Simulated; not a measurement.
# K4Hg2P4, r2SCAN: a self-consistent calculation at fixed positions

Program: an electronic-structure code (development build), plane waves with its own PAW datasets. The cell is a crystal's, with a point defect. It was generated, and needn't be a real material.

## Input

Lengths are in Å, energies in eV and positions fractional. Keys for the starting density, mixing and convergence are left out.

```yaml
crystal:
  lattice:
    - [-0.148028, -0.038765, 6.393698]
    - [7.174537, -0.147926, -0.156629]
    - [3.517779, 6.683759, -3.314954]
  atoms:
    - { symbol: K, position: [0.41104, 0.84143, 0.719942] }
    - { symbol: K, position: [0.688502, 0.118328, 0.310967] }
    - { symbol: K, position: [0.124102, 0.505372, 0.284227] }
    - { symbol: K, position: [0.833439, 0.398063, 0.718107] }
    - { symbol: Hg, position: [0.22527, 0.981462, 0.005177] }
    - { symbol: P, position: [0.729629, 0.050435, 0.975162] }
    - { symbol: P, position: [0.124905, 0.105392, 0.250031] }
    - { symbol: Hg, position: [0.845932, 0.935735, 0.750513] }
    - { symbol: P, position: [0.385172, 0.327436, 0.769324] }
    - { symbol: P, position: [0.598599, 0.68996, 0.243212] }
kpoints:
  mp_grid: { grid: [3, 3, 3], shift: [0.0, 0.0, 0.5] }
magnetization:
  spin_polarized: false
scf:
  occupations: { method: methfessel_paxton, width: 0.2339 }
  lower_state_search: "off"
hamiltonian:
  pseudopotentials: { kind: paw }
  xc: r2scan
total_charge: -2
basis:
  ecutwfc: 500
```

## Result

- Free energy: -36849.8968 eV per cell, -3684.9897 eV per atom (its zero depends on the PAW datasets)
- Energy extrapolated to zero smearing: -36849.8956 eV per cell
- Valence electrons: 98
- k-points at the start of the run: 14
- Spin: not polarised

Electrons near each atom are the smooth valence density's integral over a sphere (radii in Å: K 1.40, Hg 1.40, P 1.39). The spheres may overlap, only waves up to 11 Å⁻¹ are summed, and the values aren't ionic charges.

| Atom | Electrons |
|---|---|
| K 1 | 7.93 |
| K 2 | 7.92 |
| K 3 | 7.89 |
| K 4 | 7.94 |
| Hg 5 | 18.76 |
| P 6 | 4.33 |
| P 7 | 4.31 |
| Hg 8 | 18.82 |
| P 9 | 4.34 |
| P 10 | 4.27 |

Long-wave Fourier components of the smooth valence density, as its integral over the cell times exp(-iG·r), in electrons:

| h k l | d, Å | Re | Im |
|---|---|---|---|
| 0 0 1 | 6.734 | 15.3 | 14.1 |
| 0 1 0 | 6.439 | 33.9 | 2.46 |
| 0 1 1 | 6.217 | 12.9 | 15.1 |
| 1 0 -1 | 5.802 | 16.7 | -17.8 |
| 1 0 0 | 5.742 | 8.52 | 1.90 |
| 1 -1 -1 | 4.879 | 5.55 | -24.5 |
| 1 1 0 | 4.664 | 5.40 | -2.14 |
| 1 -1 0 | 3.986 | -0.84 | 2.86 |
| 1 -1 -2 | 3.917 | 2.40 | -25.2 |
| 1 1 -1 | 3.903 | 6.86 | -17.6 |
| 0 1 -1 | 3.878 | 24.3 | -9.69 |
| 1 1 1 | 3.769 | 2.35 | -6.97 |
| 0 1 2 | 3.733 | 11.2 | -0.89 |
| 1 0 -2 | 3.696 | -2.04 | -24.4 |

This state isn't known to be the ground state.
